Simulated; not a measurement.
# Co2VGa, r2SCAN: a self-consistent calculation at fixed positions

Program: an electronic-structure code (development build), plane waves with its own PAW datasets. The cell is strained, with displaced atoms. It was generated, and needn't be a real material.

## Input

Lengths are in Å, energies in eV and positions fractional. Keys for the starting density, mixing and convergence are left out.

```yaml
crystal:
  lattice:
    - [-0.004548, 2.865057, 2.85233]
    - [2.86151, 0.011434, 2.836348]
    - [2.85612, 2.843685, 0.016824]
  atoms:
    - { symbol: Co, position: [0.27042, 0.256549, 0.231257] }
    - { symbol: Co, position: [0.753644, 0.794584, 0.739433] }
    - { symbol: V, position: [0.49173, 0.475995, 0.518301] }
    - { symbol: Ga, position: [0.995848, 0.009539, 1.6e-05] }
kpoints:
  mp_grid: { grid: [5, 6, 6], shift: [0.5, 0.5, 0.0] }
magnetization:
  spin_polarized: false
scf:
  occupations: { method: gaussian, width: 0.1737 }
  lower_state_search: "off"
hamiltonian:
  pseudopotentials: { kind: paw }
  xc: r2scan
basis:
  ecutwfc: 500
```

## Result

- Free energy: -16970.9239 eV per cell, -4242.7310 eV per atom (its zero depends on the PAW datasets)
- Energy extrapolated to zero smearing: -16970.8791 eV per cell
- Valence electrons: 60
- k-points at the start of the run: 90
- Spin: not polarised

Electrons near each atom are the smooth valence density's integral over a sphere (radii in Å: Co 1.39, V 1.40, Ga 1.40). The spheres may overlap, only waves up to 11 Å⁻¹ are summed, and the values aren't ionic charges.

| Atom | Electrons |
|---|---|
| Co 1 | 17.12 |
| Co 2 | 17.14 |
| V 3 | 12.54 |
| Ga 4 | 12.66 |

Long-wave Fourier components of the smooth valence density, as the integral over the cell of the density times exp(-iG·r), in electrons:

| h k l | d, Å | Re | Im |
|---|---|---|---|
| 1 0 0 | 3.305 | -0.70 | -0.11 |
| 1 1 1 | 3.298 | -1.72 | -0.76 |
| 0 1 0 | 3.280 | 3.92 | -2.43 |
| 0 0 1 | 3.272 | 1.44 | 1.09 |
| 0 1 1 | 2.861 | -7.49 | 1.44 |
| 1 0 1 | 2.849 | -7.79 | -0.69 |
| 1 1 0 | 2.836 | -7.20 | 7.11 |
| 1 -1 0 | 2.022 | 31.5 | 1.66 |
| 2 1 1 | 2.021 | 31.4 | -3.47 |
| 1 1 2 | 2.015 | 31.7 | -1.39 |
| 1 2 1 | 2.014 | 30.4 | -4.97 |
| 1 0 -1 | 2.014 | 31.4 | -2.08 |
| 0 1 -1 | 1.998 | 30.7 | -3.71 |
| 1 -1 -1 | 1.726 | 4.75 | 0.44 |

This state isn't known to be the ground state. Spin polarisation was switched off, and a magnetic state may lie much lower.
